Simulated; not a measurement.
# Au7K4Ge2, PBEsol: a self-consistent calculation at fixed positions

Program: an electronic-structure code (development build), plane waves with its own PAW datasets. The cell matches entry 1510586 of the Crystallography Open Database, at 1.037 times its volume per atom.

## Input

Lengths are in Å, energies in eV and positions fractional. Keys for the starting density, mixing and convergence are left out.

```yaml
crystal:
  lattice:
    - [3.24471387, 1.87334018, 9.4178187]
    - [-3.24471387, 1.87334018, 9.4178187]
    - [0.0, -3.74667024, 9.4178187]
  atoms:
    - { symbol: Au, position: [0.0, 0.0, 0.0] }
    - { symbol: K, position: [0.189, 0.189, 0.189] }
    - { symbol: K, position: [0.811, 0.811, 0.811] }
    - { symbol: Au, position: [0.77663, 0.20943, 0.77663] }
    - { symbol: Au, position: [0.77663, 0.77663, 0.20943] }
    - { symbol: Au, position: [0.20943, 0.77663, 0.77663] }
    - { symbol: Au, position: [0.22337, 0.79057, 0.22337] }
    - { symbol: Au, position: [0.79057, 0.22337, 0.22337] }
    - { symbol: Au, position: [0.22337, 0.22337, 0.79057] }
    - { symbol: Ge, position: [0.4551, 0.4551, 0.4551] }
    - { symbol: Ge, position: [0.5449, 0.5449, 0.5449] }
    - { symbol: K, position: [0.3144, 0.3144, 0.3144] }
    - { symbol: K, position: [0.6856, 0.6856, 0.6856] }
kpoints:
  mp_grid: { grid: [3, 3, 3], shift: [0.0, 0.0, 0.0] }
magnetization:
  spin_polarized: false
scf:
  occupations: { method: fermi_dirac }
  lower_state_search: "off"
hamiltonian:
  pseudopotentials: { kind: paw }
  xc: pbesol
basis:
  ecutwfc: 420
```

## Result

- Free energy: -105624.5018 eV per cell, -8124.9617 eV per atom (its zero depends on the PAW datasets)
- Energy extrapolated to zero smearing: -105624.4576 eV per cell
- Valence electrons: 197
- k-points at the start of the run: 6
- Spin: not polarised

Electrons near each atom are the smooth valence density's integral over a sphere (radii in Å: Au 1.40, K 1.40, Ge 1.40). The spheres may overlap, only waves up to 11 Å⁻¹ are summed, and the values aren't ionic charges.

| Atom | Electrons |
|---|---|
| Au 1 | 17.88 |
| K 2 | 7.84 |
| K 3 | 7.84 |
| Au 4 | 17.89 |
| Au 5 | 17.89 |
| Au 6 | 17.89 |
| Au 7 | 17.89 |
| Au 8 | 17.89 |
| Au 9 | 17.89 |
| Ge 10 | 13.17 |
| Ge 11 | 13.17 |
| K 12 | 7.81 |
| K 13 | 7.81 |

Long-wave Fourier components of the smooth valence density, as its integral over the cell times exp(-iG·r), in electrons:

| h k l | d, Å | Re | Im |
|---|---|---|---|
| 1 1 1 | 9.418 | 9.34 | 0.00 |
| 0 0 1 | 5.512 | 11.5 | 0.00 |
| 1 0 0 | 5.512 | 11.5 | 0.00 |
| 0 1 0 | 5.512 | 11.5 | 0.00 |
| 1 0 1 | 5.222 | 50.3 | 0.00 |
| 0 1 1 | 5.222 | 50.3 | 0.00 |
| 1 1 0 | 5.222 | 50.3 | 0.00 |
| 2 2 2 | 4.709 | -59.9 | 0.00 |
| 1 1 2 | 4.398 | -4.03 | 0.00 |
| 2 1 1 | 4.398 | -4.03 | 0.00 |
| 1 2 1 | 4.398 | -4.03 | 0.00 |
| 2 1 2 | 3.985 | -0.66 | 0.00 |
| 1 2 2 | 3.985 | -0.66 | 0.00 |
| 2 2 1 | 3.985 | -0.66 | 0.00 |

This state isn't known to be the ground state.
